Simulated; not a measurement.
# Eu3Ga4Ni4, a composed functional +U: a self-consistent calculation at fixed positions

Program: an electronic-structure code (development build), plane waves with its own PAW datasets. The cell is strained, with displaced atoms. It was generated, and needn't be a real material.

## Input

Lengths are in Å, energies in eV and positions fractional. Keys for the starting density, mixing and convergence are left out.

```yaml
crystal:
  lattice:
    - [-3.826796, 4.07815, 4.026533]
    - [3.583165, -3.858683, 3.563435]
    - [3.748175, 3.780062, -3.807066]
  atoms:
    - { symbol: Eu, position: [0.007289, 0.522208, 0.522178] }
    - { symbol: Eu, position: [0.475215, 0.980239, 0.477334] }
    - { symbol: Eu, position: [0.494544, 0.493581, 0.013934] }
    - { symbol: Ga, position: [0.563401, 0.594214, 0.586348] }
    - { symbol: Ga, position: [0.429678, 0.014102, 0.028379] }
    - { symbol: Ga, position: [0.979283, 0.017731, 0.433219] }
    - { symbol: Ga, position: [0.974771, 0.399495, 0.953525] }
    - { symbol: Ni, position: [0.273805, 0.287109, 0.234397] }
    - { symbol: Ni, position: [0.769808, 0.995625, 0.997366] }
    - { symbol: Ni, position: [0.993105, 0.999334, 0.768181] }
    - { symbol: Ni, position: [0.017419, 0.749084, 0.999254] }
kpoints:
  mp_grid: { grid: [3, 4, 4], shift: [0.0, 0.5, 0.5] }
magnetization:
  spin_polarized: false
scf:
  occupations: { method: fermi_dirac }
hamiltonian:
  pseudopotentials: { kind: paw }
  xc: { exchange: r2scan, correlation: pbe }
  hubbard:
    projectors: all-electron-ortho-atomic
    sites:
      - { species: Eu, l: f, u_eff: 2.26 }
      - { species: Ni, l: d, u_eff: 2.19 }
basis:
  ecutwfc: 500
```

## Result

- Free energy: -64850.3536 eV per cell, -5895.4867 eV per atom (its zero depends on the PAW datasets)
- Energy extrapolated to zero smearing: -64850.1616 eV per cell
- Valence electrons: 175
- k-points at the start of the run: 24
- Spin: not polarised

Electrons near each atom are the smooth valence density's integral over a sphere (radii in Å: Eu 1.40, Ga 1.40, Ni 1.38). The spheres may overlap, only waves up to 11 Å⁻¹ are summed, and the values aren't ionic charges.

| Atom | Electrons |
|---|---|
| Eu 1 | 14.62 |
| Eu 2 | 14.60 |
| Eu 3 | 14.61 |
| Ga 4 | 12.31 |
| Ga 5 | 12.09 |
| Ga 6 | 12.07 |
| Ga 7 | 12.38 |
| Ni 8 | 17.86 |
| Ni 9 | 17.64 |
| Ni 10 | 17.84 |
| Ni 11 | 17.86 |

Eigenvalues of the Hubbard occupation matrices (for one spin):

- Eu 1 4f: 0.01 0.02 0.02 0.10 1.00 1.00 1.00
- Eu 2 4f: 0.01 0.01 0.01 0.11 1.00 1.00 1.00
- Eu 3 4f: 0.02 0.03 0.04 0.04 1.00 1.00 1.00
- Ni 8 3d: 0.86 0.88 0.90 0.91 0.92
- Ni 9 3d: 0.86 0.88 0.90 0.91 0.92
- Ni 10 3d: 0.87 0.88 0.90 0.91 0.92
- Ni 11 3d: 0.86 0.88 0.89 0.92 0.92

Long-wave Fourier components of the smooth valence density, as its integral over the cell times exp(-iG·r), in electrons:

| h k l | d, Å | Re | Im |
|---|---|---|---|
| 1 0 0 | 5.606 | 20.6 | -1.46 |
| 1 0 -1 | 5.439 | 26.0 | -12.0 |
| 1 -1 0 | 5.401 | 22.1 | 4.51 |
| 0 0 1 | 5.305 | 24.9 | 1.56 |
| 0 1 -1 | 5.302 | 22.5 | -4.09 |
| 0 1 0 | 5.100 | 19.3 | 1.34 |
| 1 -1 1 | 3.924 | 1.07 | -4.02 |
| 1 1 -1 | 3.784 | -3.85 | 3.01 |
| 1 -1 -1 | 3.659 | 3.74 | -2.24 |
| 2 -1 0 | 3.266 | -18.3 | -5.78 |
| 2 0 -1 | 3.233 | -17.2 | -14.6 |
| 2 -1 -1 | 3.153 | -14.6 | -7.97 |
| 1 0 1 | 3.148 | -10.9 | 21.8 |
| 0 1 -2 | 3.104 | -6.59 | 8.45 |

This state isn't known to be the ground state.
